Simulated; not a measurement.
# CaCuO2, a composed functional: a self-consistent calculation at fixed positions

Program: an electronic-structure code (development build), plane waves with its own PAW datasets. The cell matches entry 1525980 of the Crystallography Open Database, at 1.006 times its volume per atom.

## Input

Lengths are in Å, energies in eV and positions fractional. Keys for the starting density, mixing and convergence are left out.

```yaml
crystal:
  lattice:
    - [3.904806, 0.0, 0.0]
    - [0.0, 3.904806, 0.0]
    - [0.0, 0.0, 3.217432]
  atoms:
    - { symbol: Ca, position: [0.5, 0.5, 0.5], spin: 0.0 }
    - { symbol: Cu, position: [0.0, 0.0, 0.0], spin: 1.0 }
    - { symbol: O, position: [0.0, 0.5, 0.0], spin: 0.0 }
    - { symbol: O, position: [0.5, 0.0, 0.0], spin: 0.0 }
kpoints:
  mp_grid: { grid: [5, 5, 6], shift: [0, 0, 0] }
magnetization:
  spin_polarized: true
scf:
  occupations: { method: fermi_dirac }
hamiltonian:
  pseudopotentials: { kind: paw }
  xc:
    exchange: pbe
    correlation: pbe
    exx: { coeff: 0.319, omega: 0.308 }
basis:
  ecutwfc: 420
```

## Result

- Free energy: -9578.1837 eV per cell, -2394.5459 eV per atom (its zero depends on the PAW datasets)
- Energy extrapolated to zero smearing: -9578.1836 eV per cell
- Valence electrons: 41
- k-points at the start of the run: 24
- Spin: collinear
- Total spin moment of the cell: about 1.0 μB

Electrons near each atom are the smooth valence density's integral over a sphere (radii in Å: Ca 1.40, Cu 1.40, O 0.95). The spheres may overlap, only waves up to 11 Å⁻¹ are summed, and the values aren't ionic charges. The spin moments are the program's own, from other spheres that don't overlap.

| Atom | Electrons | Spin moment, μB |
|---|---|---|
| Ca 1 | 8.56 | -0.01 |
| Cu 2 | 18.98 | 0.77 |
| O 3 | 5.76 | 0.12 |
| O 4 | 5.76 | 0.12 |

Long-wave Fourier components of the smooth valence density, as its integral over the cell times exp(-iG·r), in electrons:

| h k l | d, Å | Re | Im |
|---|---|---|---|
| 0 1 0 | 3.905 | 9.02 | 0.00 |
| 1 0 0 | 3.905 | 9.02 | 0.00 |
| 0 0 1 | 3.217 | 18.5 | 0.00 |
| 1 1 0 | 2.761 | 10.4 | 0.00 |
| 1 -1 0 | 2.761 | 10.4 | 0.00 |
| 0 1 1 | 2.483 | 17.8 | 0.00 |
| 0 1 -1 | 2.483 | 17.8 | 0.00 |
| 1 0 1 | 2.483 | 17.8 | 0.00 |
| 1 0 -1 | 2.483 | 17.8 | 0.00 |
| 1 1 1 | 2.095 | 1.51 | 0.00 |
| 1 1 -1 | 2.095 | 1.51 | 0.00 |
| 1 -1 1 | 2.095 | 1.51 | 0.00 |
| 1 -1 -1 | 2.095 | 1.51 | 0.00 |
| 0 2 0 | 1.952 | 20.5 | 0.00 |

This state isn't known to be the ground state.
